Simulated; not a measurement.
# Zn4P4Ca2, PBE: a self-consistent calculation at fixed positions

Program: an electronic-structure code (development build), plane waves with its own PAW datasets. The cell is a slab in vacuum. It was generated, and needn't be a real material.

## Input

Lengths are in Å, energies in eV and positions fractional. Keys for the starting density, mixing and convergence are left out.

```yaml
crystal:
  lattice:
    - [4.051682, 0.0, 0.0]
    - [-0.007699, 6.91843, 0.0]
    - [0.0, 0.0, 16.978016]
  atoms:
    - { symbol: Zn, position: [0.794648, 0.608861, 0.16692] }
    - { symbol: Zn, position: [0.224167, 0.625097, 0.379411] }
    - { symbol: Zn, position: [0.669206, 0.393034, 0.031233] }
    - { symbol: Zn, position: [0.279254, 0.323838, 0.252689] }
    - { symbol: P, position: [0.663001, 0.227255, 0.172003] }
    - { symbol: P, position: [0.199065, 0.253474, 0.380228] }
    - { symbol: P, position: [0.758292, 0.704989, 0.027822] }
    - { symbol: P, position: [0.209509, 0.7346, 0.245162] }
    - { symbol: Ca, position: [0.269507, 0.024003, 0.106728] }
    - { symbol: Ca, position: [0.81241, 0.96964, 0.328157] }
kpoints:
  mp_grid: { grid: [5, 3, 1], shift: [0.0, 0.0, 0.0] }
magnetization:
  spin_polarized: false
scf:
  occupations: { method: fermi_dirac }
  lower_state_search: "off"
hamiltonian:
  pseudopotentials: { kind: paw }
  xc: pbe
basis:
  ecutwfc: 420
```

## Result

- Free energy: -19932.8408 eV per cell, -1993.2841 eV per atom (its zero depends on the PAW datasets)
- Energy extrapolated to zero smearing: -19932.7745 eV per cell
- Valence electrons: 88
- k-points at the start of the run: 8
- Spin: not polarised

Electrons near each atom are the smooth valence density's integral over a sphere (radii in Å: Zn 1.40, P 1.39, Ca 1.40). The spheres may overlap, only waves up to 11 Å⁻¹ are summed, and the values aren't ionic charges.

| Atom | Electrons |
|---|---|
| Zn 1 | 11.23 |
| Zn 2 | 11.04 |
| Zn 3 | 11.17 |
| Zn 4 | 11.48 |
| P 5 | 4.69 |
| P 6 | 4.37 |
| P 7 | 4.34 |
| P 8 | 4.51 |
| Ca 9 | 8.54 |
| Ca 10 | 8.48 |

Long-wave Fourier components of the smooth valence density, as its integral over the cell times exp(-iG·r), in electrons:

| h k l | d, Å | Re | Im |
|---|---|---|---|
| 0 0 1 | 16.978 | 15.4 | -60.4 |
| 0 0 2 | 8.489 | -11.4 | -4.78 |
| 0 1 0 | 6.918 | -14.1 | -1.77 |
| 0 1 1 | 6.407 | -5.97 | 1.77 |
| 0 1 -1 | 6.407 | -4.21 | -11.8 |
| 0 0 3 | 5.659 | 11.7 | -10.4 |
| 0 1 2 | 5.363 | -6.86 | 2.11 |
| 0 1 -2 | 5.363 | 1.32 | -0.49 |
| 0 1 3 | 4.380 | 4.85 | -2.14 |
| 0 1 -3 | 4.380 | -6.50 | -1.65 |
| 0 0 4 | 4.245 | -5.88 | -6.13 |
| 1 0 0 | 4.052 | -0.14 | -2.02 |
| 1 0 1 | 3.941 | -14.3 | 14.8 |
| 1 0 -1 | 3.941 | -0.53 | 19.9 |

This state isn't known to be the ground state.
